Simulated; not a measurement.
# CuF3, PBE +U: a self-consistent calculation at fixed positions

Program: an electronic-structure code (development build), plane waves with its own PAW datasets. The cell is a known structure type with other elements put in, at an estimated volume. It was generated, and needn't be a real material.

## Input

Lengths are in Å, energies in eV and positions fractional. Keys for the starting density, mixing and convergence are left out.

```yaml
crystal:
  lattice:
    - [3.7750623, 0.0, 0.0]
    - [0.0, 3.7750623, 0.0]
    - [0.0, 0.0, 3.7750623]
  atoms:
    - { symbol: Cu, position: [0.0, 0.0, 0.0], spin: 3.83 }
    - { symbol: F, position: [0.5, 0.0, 0.0] }
    - { symbol: F, position: [0.0, 0.5, 0.0] }
    - { symbol: F, position: [0.0, 0.0, 0.5] }
kpoints:
  mp_grid: { grid: [5, 5, 5], shift: [0.0, 0.0, 0.0] }
magnetization:
  spin_polarized: true
scf:
  occupations: { method: fermi_dirac }
  lower_state_search: "off"
hamiltonian:
  pseudopotentials: { kind: paw }
  xc: pbe
  hubbard:
    projectors: all-electron-ortho-atomic
    sites: [{ species: Cu, l: d, u_eff: 2.55 }]
basis:
  ecutwfc: 420
```

## Result

- Free energy: -9046.1754 eV per cell, -2261.5439 eV per atom (its zero depends on the PAW datasets)
- Valence electrons: 40
- Spin: collinear
- Total spin moment of the cell: about 0.8 μB

Electrons near each atom are the smooth valence density's integral over a sphere (radii in Å: Cu 1.40, F 0.96). The spheres may overlap, only waves up to 11 Å⁻¹ are summed, and the values aren't ionic charges. The spin moments are the program's own, from other spheres that don't overlap.

| Atom | Electrons | Spin moment, μB |
|---|---|---|
| Cu 1 | 19.51 | 0.52 |
| F 2 | 6.66 | 0.08 |
| F 3 | 6.66 | 0.08 |
| F 4 | 6.66 | 0.08 |

Eigenvalues of the Hubbard occupation matrices (spin up; spin down):

- Cu 1 3d: 0.87 0.87 0.99 0.99 0.99; 0.63 0.63 0.99 0.99 0.99

Long-wave Fourier components of the smooth valence density, as its integral over the cell times exp(-iG·r), in electrons:

| h k l | d, Å | Re | Im |
|---|---|---|---|
| 0 0 1 | 3.775 | 21.4 | 0.00 |
| 0 1 0 | 3.775 | 21.4 | 0.00 |
| 1 0 0 | 3.775 | 21.4 | 0.00 |
| 0 1 1 | 2.669 | 8.40 | 0.00 |
| 0 1 -1 | 2.669 | 8.40 | 0.00 |
| 1 0 1 | 2.669 | 8.40 | 0.00 |
| 1 0 -1 | 2.669 | 8.40 | 0.00 |
| 1 1 0 | 2.669 | 8.40 | 0.00 |
| 1 -1 0 | 2.669 | 8.40 | 0.00 |
| 1 1 1 | 2.179 | -0.91 | 0.00 |
| 1 1 -1 | 2.179 | -0.91 | 0.00 |
| 1 -1 1 | 2.179 | -0.91 | 0.00 |
| 1 -1 -1 | 2.179 | -0.91 | 0.00 |
| 0 0 2 | 1.887 | 21.9 | 0.00 |

This state isn't known to be the ground state.
